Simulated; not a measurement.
# IOsEu2, PBE: a self-consistent calculation at fixed positions

Program: an electronic-structure code (development build), plane waves with its own PAW datasets. The cell is a known structure type with other elements put in, then strained and with its atoms displaced. It was generated, and needn't be a real material.

## Input

Lengths are in Å, energies in eV and positions fractional. Keys for the starting density, mixing and convergence are left out.

```yaml
crystal:
  lattice:
    - [2.162298, 3.701573, -0.053955]
    - [-2.210265, 3.729267, 0.048712]
    - [-0.162059, -2.482196, 7.611606]
  atoms:
    - { symbol: I, position: [0.044074, 0.027224, 0.010774] }
    - { symbol: Os, position: [0.539466, 0.499874, 0.502834] }
    - { symbol: Eu, position: [0.209597, 0.214461, 0.693133] }
    - { symbol: Eu, position: [0.774151, 0.780526, 0.296823] }
kpoints:
  mp_grid: { grid: [5, 5, 3], shift: [0.5, 0.0, 0.5] }
magnetization:
  spin_polarized: false
scf:
  occupations: { method: fermi_dirac }
  lower_state_search: "off"
hamiltonian:
  pseudopotentials: { kind: paw }
  xc: pbe
basis:
  ecutwfc: 420
```

## Result

- Free energy: -36418.7700 eV per cell, -9104.6925 eV per atom (its zero depends on the PAW datasets)
- Energy extrapolated to zero smearing: -36417.9635 eV per cell
- Valence electrons: 67
- k-points at the start of the run: 38
- Spin: not polarised

Electrons near each atom are the smooth valence density's integral over a sphere (radii in Å: I 1.40, Os 1.40, Eu 1.40). The spheres may overlap, only waves up to 11 Å⁻¹ are summed, and the values aren't ionic charges.

| Atom | Electrons |
|---|---|
| I 1 | 15.14 |
| Os 2 | 14.81 |
| Eu 3 | 14.85 |
| Eu 4 | 14.79 |

Long-wave Fourier components of the smooth valence density, as its integral over the cell times exp(-iG·r), in electrons:

| h k l | d, Å | Re | Im |
|---|---|---|---|
| 0 0 1 | 7.604 | -9.07 | -1.09 |
| 0 0 2 | 3.802 | 4.89 | -3.20 |
| 0 1 0 | 3.760 | 5.40 | -1.98 |
| 1 0 0 | 3.671 | 5.29 | -0.27 |
| 1 1 -1 | 3.668 | -1.59 | -1.95 |
| 1 0 -1 | 3.602 | -0.16 | -5.36 |
| 0 1 -1 | 3.552 | 0.29 | -0.64 |
| 1 1 0 | 3.531 | 0.58 | -8.98 |
| 0 1 1 | 3.214 | 37.7 | -1.86 |
| 1 1 -2 | 3.115 | 38.4 | -5.14 |
| 1 0 1 | 3.073 | 35.5 | -4.56 |
| 1 0 -2 | 2.955 | 9.41 | 0.39 |
| 1 1 1 | 2.878 | 12.5 | -1.30 |
| 0 1 -2 | 2.859 | 8.99 | -1.06 |

This state isn't known to be the ground state.
